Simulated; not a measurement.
# B2F, r2SCAN: a self-consistent calculation at fixed positions

Program: an electronic-structure code (development build), plane waves with its own PAW datasets. The cell is a known structure type with other elements put in, at an estimated volume, with no exact symmetry. It was generated, and needn't be a real material.

## Input

Lengths are in Å, energies in eV and positions fractional. Keys for the starting density, mixing and convergence are left out.

```yaml
crystal:
  lattice:
    - [1.41434675, 2.46563469, -0.01366569]
    - [-1.39972114, 2.45719137, -0.00368848]
    - [-0.01253169, -0.01258341, 3.51974171]
  atoms:
    - { symbol: B, position: [0.318731, 0.333596, 0.492337] }
    - { symbol: B, position: [0.64811, 0.697036, 0.472819] }
    - { symbol: F, position: [0.05769, 0.986356, 0.002857] }
kpoints:
  mp_grid: { grid: [7, 7, 5], shift: [0.0, 0.0, 0.0] }
magnetization:
  spin_polarized: false
scf:
  occupations: { method: tetrahedron }
  lower_state_search: "off"
hamiltonian:
  pseudopotentials: { kind: paw }
  xc: r2scan
basis:
  ecutwfc: 500
```

## Result

- Free energy: -1118.4981 eV per cell, -372.8327 eV per atom (its zero depends on the PAW datasets)
- Valence electrons: 13
- k-points at the start of the run: 123
- Spin: not polarised

Electrons near each atom are the smooth valence density's integral over a sphere (radii in Å: B 1.15, F 0.96). The spheres may overlap, only waves up to 11 Å⁻¹ are summed, and the values aren't ionic charges.

| Atom | Electrons |
|---|---|
| B 1 | 3.21 |
| B 2 | 3.21 |
| F 3 | 6.65 |

Long-wave Fourier components of the smooth valence density, as its integral over the cell times exp(-iG·r), in electrons:

| h k l | d, Å | Re | Im |
|---|---|---|---|
| 0 0 1 | 3.520 | 2.43 | -0.45 |
| 1 1 0 | 2.461 | 3.63 | -1.32 |
| 1 0 0 | 2.449 | 3.65 | -1.77 |
| 0 1 0 | 2.437 | 4.15 | 0.46 |
| 1 1 -1 | 2.024 | 4.57 | -1.10 |
| 1 0 -1 | 2.020 | 4.31 | -1.36 |
| 1 1 1 | 2.010 | 4.47 | -1.10 |
| 0 1 1 | 2.006 | 4.37 | 0.28 |
| 1 0 1 | 2.001 | 4.24 | -1.38 |
| 0 1 -1 | 2.001 | 4.31 | 0.35 |
| 0 0 2 | 1.760 | 4.57 | 0.10 |
| 1 1 -2 | 1.436 | 2.11 | -0.52 |
| 1 0 -2 | 1.436 | 2.11 | -0.75 |
| 0 1 2 | 1.428 | 2.27 | 0.10 |

This state isn't known to be the ground state.
